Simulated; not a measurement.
# AlTbSr2O6, revPBE: a self-consistent calculation at fixed positions

Program: an electronic-structure code (development build), plane waves with its own PAW datasets. The cell is a known structure type with other elements put in, at an estimated volume. It was generated, and needn't be a real material.

## Input

Lengths are in Å, energies in eV and positions fractional. Keys for the starting density, mixing and convergence are left out.

```yaml
crystal:
  lattice:
    - [0.0, 4.092347, 4.092347]
    - [4.092347, 0.0, 4.092347]
    - [4.092347, 4.092347, 0.0]
  atoms:
    - { symbol: Al, position: [0.0, 0.0, 0.0] }
    - { symbol: Tb, position: [0.5, 0.5, 0.5] }
    - { symbol: Sr, position: [0.25, 0.25, 0.25] }
    - { symbol: Sr, position: [0.75, 0.75, 0.75] }
    - { symbol: O, position: [0.75, 0.25, 0.25] }
    - { symbol: O, position: [0.25, 0.75, 0.25] }
    - { symbol: O, position: [0.25, 0.75, 0.75] }
    - { symbol: O, position: [0.75, 0.25, 0.75] }
    - { symbol: O, position: [0.25, 0.25, 0.75] }
    - { symbol: O, position: [0.75, 0.75, 0.25] }
kpoints:
  mp_grid: { grid: [4, 4, 4], shift: [0.0, 0.0, 0.0] }
magnetization:
  spin_polarized: false
scf:
  occupations: { method: cold, width: 0.0562 }
  lower_state_search: "off"
hamiltonian:
  pseudopotentials: { kind: paw }
  xc: revpbe
basis:
  ecutwfc: 420
```

## Result

- Free energy: -21006.8176 eV per cell, -2100.6818 eV per atom (its zero depends on the PAW datasets)
- Energy extrapolated to zero smearing: -21006.8141 eV per cell
- Valence electrons: 78
- k-points at the start of the run: 8
- Spin: not polarised

Electrons near each atom are the smooth valence density's integral over a sphere (radii in Å: Al 1.40, Tb 1.40, Sr 1.40, O 0.95). The spheres may overlap, only waves up to 11 Å⁻¹ are summed, and the values aren't ionic charges.

| Atom | Electrons |
|---|---|
| Al 1 | 2.59 |
| Tb 2 | 17.86 |
| Sr 3 | 7.97 |
| Sr 4 | 7.97 |
| O 5 | 5.67 |
| O 6 | 5.67 |
| O 7 | 5.67 |
| O 8 | 5.67 |
| O 9 | 5.67 |
| O 10 | 5.67 |

Long-wave Fourier components of the smooth valence density, as its integral over the cell times exp(-iG·r), in electrons:

| h k l | d, Å | Re | Im |
|---|---|---|---|
| 0 0 1 | 4.725 | -13.7 | 0.00 |
| 0 1 0 | 4.725 | -13.7 | 0.00 |
| 1 0 0 | 4.725 | -13.7 | 0.00 |
| 1 1 1 | 4.725 | -13.7 | 0.00 |
| 0 1 1 | 4.092 | 13.1 | 0.00 |
| 1 0 1 | 4.092 | 13.1 | 0.00 |
| 1 1 0 | 4.092 | 13.1 | 0.00 |
| 0 1 -1 | 2.894 | 11.6 | 0.00 |
| 1 0 -1 | 2.894 | 11.6 | 0.00 |
| 1 1 2 | 2.894 | 11.6 | 0.00 |
| 1 2 1 | 2.894 | 11.6 | 0.00 |
| 1 -1 0 | 2.894 | 11.6 | 0.00 |
| 2 1 1 | 2.894 | 11.6 | 0.00 |
| 0 1 2 | 2.468 | -9.64 | 0.00 |

This state isn't known to be the ground state.
